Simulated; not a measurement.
# Nb2Pd5Tl, r2SCAN: a self-consistent calculation at fixed positions

Program: an electronic-structure code (development build), plane waves with its own PAW datasets. The cell is a crystal's, with a point defect. It was generated, and needn't be a real material.

## Input

Lengths are in Å, energies in eV and positions fractional. Keys for the starting density, mixing and convergence are left out.

```yaml
crystal:
  lattice:
    - [-1.853561, 6.105996, 4.126074]
    - [3.795265, -0.034737, 0.094682]
    - [1.784087, 1.901005, -3.961913]
  atoms:
    - { symbol: Nb, position: [0.996126, 0.988221, 0.997127] }
    - { symbol: Nb, position: [0.504195, 0.011551, 0.495647] }
    - { symbol: Pd, position: [0.373477, 0.243007, 0.869668] }
    - { symbol: Tl, position: [0.874299, 0.255929, 0.368196] }
    - { symbol: Pd, position: [0.126977, 0.741396, 0.63341] }
    - { symbol: Pd, position: [0.627452, 0.756897, 0.128361] }
    - { symbol: Pd, position: [0.249656, 0.493563, 0.250423] }
    - { symbol: Pd, position: [0.747883, 0.492013, 0.746233] }
kpoints:
  mp_grid: { grid: [3, 5, 4], shift: [0.5, 0.0, 0.5] }
magnetization:
  spin_polarized: false
scf:
  occupations: { method: fermi_dirac }
  lower_state_search: "off"
hamiltonian:
  pseudopotentials: { kind: paw }
  xc: r2scan
basis:
  ecutwfc: 500
```

## Result

- Free energy: -55515.4088 eV per cell, -6939.4261 eV per atom (its zero depends on the PAW datasets)
- Energy extrapolated to zero smearing: -55515.3123 eV per cell
- Valence electrons: 129
- k-points at the start of the run: 30
- Spin: not polarised

Electrons near each atom are the smooth valence density's integral over a sphere (radii in Å: Nb 1.40, Pd 1.40, Tl 1.40). The spheres may overlap, only waves up to 11 Å⁻¹ are summed, and the values aren't ionic charges.

| Atom | Electrons |
|---|---|
| Nb 1 | 11.40 |
| Nb 2 | 11.30 |
| Pd 3 | 17.50 |
| Tl 4 | 11.81 |
| Pd 5 | 17.55 |
| Pd 6 | 17.59 |
| Pd 7 | 17.53 |
| Pd 8 | 17.63 |

Long-wave Fourier components of the smooth valence density, as its integral over the cell times exp(-iG·r), in electrons:

| h k l | d, Å | Re | Im |
|---|---|---|---|
| 1 0 0 | 7.293 | -3.71 | -3.11 |
| 0 0 1 | 4.387 | 3.56 | 3.92 |
| 1 0 -1 | 4.044 | -5.27 | -0.47 |
| 2 0 0 | 3.647 | -11.4 | -5.45 |
| 1 0 1 | 3.528 | -8.04 | 4.82 |
| 0 1 0 | 3.500 | -10.2 | 3.78 |
| 1 -1 0 | 3.395 | 2.16 | -3.89 |
| 1 -1 -1 | 3.370 | -11.6 | 5.80 |
| 0 1 1 | 3.287 | 5.11 | -2.33 |
| 2 0 -1 | 3.044 | 3.12 | 3.88 |
| 1 1 0 | 2.960 | -4.48 | 4.88 |
| 2 -1 -1 | 2.873 | -2.49 | 3.08 |
| 2 -1 0 | 2.779 | -5.06 | 0.03 |
| 1 1 1 | 2.726 | -5.09 | 1.62 |

This state isn't known to be the ground state.
